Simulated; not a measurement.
# Mg2W2O8, PBE: a self-consistent calculation at fixed positions

Program: an electronic-structure code (development build), plane waves with its own PAW datasets. The cell is a slab in vacuum. It was generated, and needn't be a real material.

## Input

Lengths are in Å, energies in eV and positions fractional. Keys for the starting density, mixing and convergence are left out.

```yaml
crystal:
  lattice:
    - [4.7728, 0.0, 0.0]
    - [-0.205361, -5.076109, 0.0]
    - [0.0, 0.0, 20.26366219]
  atoms:
    - { symbol: Mg, position: [0.544472, 0.21465, 0.50861373] }
    - { symbol: Mg, position: [0.506826, 0.727827, 0.41537339] }
    - { symbol: W, position: [0.004232, 0.237204, 0.3704096] }
    - { symbol: W, position: [0.037248, 0.691548, 0.5482928] }
    - { symbol: O, position: [0.279371, 0.847704, 0.6289369] }
    - { symbol: O, position: [0.822886, 0.476859, 0.6295904] }
    - { symbol: O, position: [0.798905, 0.001905, 0.57284262] }
    - { symbol: O, position: [0.278288, 0.375558, 0.5665225] }
    - { symbol: O, position: [0.257951, 0.370315, 0.42808694] }
    - { symbol: O, position: [0.747308, 0.083526, 0.42499096] }
    - { symbol: O, position: [0.76583, 0.564707, 0.49798245] }
    - { symbol: O, position: [0.267334, 0.847492, 0.49341307] }
kpoints:
  mp_grid: { grid: [4, 4, 1], shift: [0.0, 0.0, 0.0] }
magnetization:
  spin_polarized: false
scf:
  occupations: { method: fermi_dirac }
hamiltonian:
  pseudopotentials: { kind: paw }
  xc: pbe
basis:
  ecutwfc: 420
efield:
  axis: 3
  dipole_correction: true
  amplitude: -0.282
```

## Result

- Free energy: -29146.5859 eV per cell, -2428.8822 eV per atom (its zero depends on the PAW datasets)
- Energy extrapolated to zero smearing: -29146.3448 eV per cell
- Valence electrons: 96
- k-points at the start of the run: 10
- Spin: not polarised

Electrons near each atom are the smooth valence density's integral over a sphere (radii in Å: Mg 1.40, W 1.40, O 0.95). The spheres may overlap, only waves up to 11 Å⁻¹ are summed, and the values aren't ionic charges.

| Atom | Electrons |
|---|---|
| Mg 1 | 9.54 |
| Mg 2 | 9.05 |
| W 3 | 12.84 |
| W 4 | 13.51 |
| O 5 | 5.24 |
| O 6 | 5.21 |
| O 7 | 5.47 |
| O 8 | 5.52 |
| O 9 | 5.72 |
| O 10 | 5.75 |
| O 11 | 5.86 |
| O 12 | 5.88 |

Long-wave Fourier components of the smooth valence density, as its integral over the cell times exp(-iG·r), in electrons:

| h k l | d, Å | Re | Im |
|---|---|---|---|
| 0 0 1 | 20.264 | -82.5 | -2.04 |
| 0 0 2 | 10.132 | 49.6 | 1.99 |
| 0 0 3 | 6.755 | -14.5 | 0.29 |
| 0 1 0 | 5.076 | -3.77 | -1.00 |
| 0 0 4 | 5.066 | -7.77 | -3.51 |
| 0 1 1 | 4.924 | -6.18 | -2.95 |
| 0 1 -1 | 4.924 | 12.8 | 1.78 |
| 1 0 0 | 4.769 | 5.72 | -0.63 |
| 1 0 1 | 4.642 | -1.86 | 1.06 |
| 1 0 -1 | 4.642 | -3.25 | -0.18 |
| 0 1 2 | 4.538 | 10.4 | 7.27 |
| 0 1 -2 | 4.538 | -15.0 | 0.58 |
| 1 0 2 | 4.315 | -5.69 | -3.79 |
| 1 0 -2 | 4.315 | -3.23 | 3.79 |

This state isn't known to be the ground state.
